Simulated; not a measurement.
# Pr2Ti2Si2O10, r2SCAN: a self-consistent calculation at fixed positions

Program: an electronic-structure code (development build), plane waves with its own PAW datasets. The cell is a known structure type with other elements put in, at an estimated volume. It was generated, and needn't be a real material.

## Input

Lengths are in Å, energies in eV and positions fractional. Keys for the starting density, mixing and convergence are left out.

```yaml
crystal:
  lattice:
    - [-7.167309, 0.0, 0.0]
    - [-1.333395, -4.428594, 3.059307]
    - [-1.333395, 4.428594, 3.059307]
  atoms:
    - { symbol: Pr, position: [0.75, 0.8309, 0.6691] }
    - { symbol: Pr, position: [0.25, 0.1691, 0.3309] }
    - { symbol: Ti, position: [0.5, 0.5, 0.0] }
    - { symbol: Ti, position: [0.0, 0.5, 0.0] }
    - { symbol: Si, position: [0.25, 0.8172, 0.6828] }
    - { symbol: Si, position: [0.75, 0.1828, 0.3172] }
    - { symbol: O, position: [0.25, 0.429, 0.071] }
    - { symbol: O, position: [0.75, 0.571, 0.929] }
    - { symbol: O, position: [0.0907, 0.1174, 0.7508] }
    - { symbol: O, position: [0.4093, 0.7492, 0.3826] }
    - { symbol: O, position: [0.9093, 0.8826, 0.2492] }
    - { symbol: O, position: [0.5907, 0.2508, 0.6174] }
    - { symbol: O, position: [0.6183, 0.1881, 0.1083] }
    - { symbol: O, position: [0.8817, 0.3917, 0.3119] }
    - { symbol: O, position: [0.3817, 0.8119, 0.8917] }
    - { symbol: O, position: [0.1183, 0.6083, 0.6881] }
kpoints:
  mp_grid: { grid: [3, 4, 4], shift: [0.5, 0.5, 0.5] }
magnetization:
  spin_polarized: false
scf:
  occupations: { method: fermi_dirac }
  lower_state_search: standard
hamiltonian:
  pseudopotentials: { kind: paw }
  xc: r2scan
basis:
  ecutwfc: 500
```

## Result

- Free energy: -25893.9339 eV per cell, -1618.3709 eV per atom (its zero depends on the PAW datasets)
- Energy extrapolated to zero smearing: -25893.5328 eV per cell
- Valence electrons: 118
- k-points at the start of the run: 16
- Spin: not polarised

Electrons near each atom are the smooth valence density's integral over a sphere (radii in Å: Pr 1.40, Ti 1.40, Si 1.40, O 0.95). The spheres may overlap, only waves up to 11 Å⁻¹ are summed, and the values aren't ionic charges.

| Atom | Electrons |
|---|---|
| Pr 1 | 10.44 |
| Pr 2 | 10.44 |
| Ti 3 | 11.81 |
| Ti 4 | 11.81 |
| Si 5 | 6.74 |
| Si 6 | 6.74 |
| O 7 | 5.83 |
| O 8 | 5.83 |
| O 9 | 5.87 |
| O 10 | 5.87 |
| O 11 | 5.87 |
| O 12 | 5.87 |
| O 13 | 5.88 |
| O 14 | 5.88 |
| O 15 | 5.88 |
| O 16 | 5.88 |

Long-wave Fourier components of the smooth valence density, as its integral over the cell times exp(-iG·r), in electrons:

| h k l | d, Å | Re | Im |
|---|---|---|---|
| 0 0 1 | 5.034 | 14.7 | 0.00 |
| 0 1 0 | 5.034 | -14.7 | 0.00 |
| 1 0 1 | 4.837 | -5.44 | 0.00 |
| 1 1 0 | 4.837 | -5.44 | 0.00 |
| 0 1 -1 | 4.429 | -9.12 | 0.00 |
| 1 1 -1 | 3.672 | 0.51 | 0.00 |
| 1 -1 1 | 3.672 | -0.51 | 0.00 |
| 1 0 -1 | 3.482 | -0.56 | 0.00 |
| 1 -1 0 | 3.482 | -0.56 | 0.00 |
| 2 0 1 | 3.290 | 28.7 | 0.00 |
| 2 1 0 | 3.290 | -28.7 | 0.00 |
| 2 0 0 | 3.285 | 0.19 | 0.00 |
| 0 1 1 | 3.059 | -30.2 | 0.00 |
| 2 1 1 | 2.887 | 6.95 | 0.00 |

This state isn't known to be the ground state.
